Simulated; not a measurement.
# Y2O2Ca2, r2SCAN: a self-consistent calculation at fixed positions

Program: an electronic-structure code (development build), plane waves with its own PAW datasets. The cell is a known structure type with other elements put in, at an estimated volume, with no exact symmetry. It was generated, and needn't be a real material.

## Input

Lengths are in Å, energies in eV and positions fractional. Keys for the starting density, mixing and convergence are left out.

```yaml
crystal:
  lattice:
    - [3.86083092, 0.03896749, -0.01512977]
    - [0.03896749, 3.93813421, 0.10405984]
    - [-0.02848131, 0.19588101, 7.34929099]
  atoms:
    - { symbol: "Y", position: [0.000328, 0.485559, 0.168969] }
    - { symbol: "Y", position: [0.499443, 0.012778, 0.837627] }
    - { symbol: O, position: [0.008167, 0.999815, 0.993035] }
    - { symbol: O, position: [0.465752, 0.509761, 0.001741] }
    - { symbol: Ca, position: [0.97044, 0.496305, 0.599324] }
    - { symbol: Ca, position: [0.524808, 0.000553, 0.35166] }
kpoints:
  mp_grid: { grid: [5, 5, 3], shift: [0.0, 0.5, 0.0] }
magnetization:
  spin_polarized: false
scf:
  occupations: { method: fermi_dirac }
  lower_state_search: "off"
hamiltonian:
  pseudopotentials: { kind: paw }
  xc: r2scan
basis:
  ecutwfc: 500
```

## Result

- Free energy: -12502.9250 eV per cell, -2083.8208 eV per atom (its zero depends on the PAW datasets)
- Energy extrapolated to zero smearing: -12502.8626 eV per cell
- Valence electrons: 54
- k-points at the start of the run: 38
- Spin: not polarised

Electrons near each atom are the smooth valence density's integral over a sphere (radii in Å: Y 1.40, O 0.95, Ca 1.40). The spheres may overlap, only waves up to 11 Å⁻¹ are summed, and the values aren't ionic charges.

| Atom | Electrons |
|---|---|
| Y 1 | 9.08 |
| Y 2 | 9.04 |
| O 3 | 5.73 |
| O 4 | 5.73 |
| Ca 5 | 8.63 |
| Ca 6 | 8.69 |

Long-wave Fourier components of the smooth valence density, as its integral over the cell times exp(-iG·r), in electrons:

| h k l | d, Å | Re | Im |
|---|---|---|---|
| 0 0 1 | 7.341 | 8.43 | -1.96 |
| 0 1 0 | 3.933 | 0.05 | -0.96 |
| 1 0 0 | 3.860 | 0.03 | 0.84 |
| 0 0 2 | 3.671 | 4.26 | 0.72 |
| 0 1 1 | 3.546 | 1.54 | 2.20 |
| 1 0 -1 | 3.429 | -1.45 | -1.01 |
| 1 0 1 | 3.405 | -1.25 | -4.57 |
| 0 1 -1 | 3.393 | 1.51 | -2.24 |
| 1 1 0 | 2.784 | -11.1 | 0.15 |
| 0 1 2 | 2.758 | -2.93 | 19.2 |
| 1 -1 0 | 2.728 | -11.0 | 0.93 |
| 1 0 -2 | 2.671 | 2.62 | 16.0 |
| 1 0 2 | 2.649 | 2.91 | -17.9 |
| 1 1 1 | 2.630 | 11.1 | 2.03 |

This state isn't known to be the ground state.
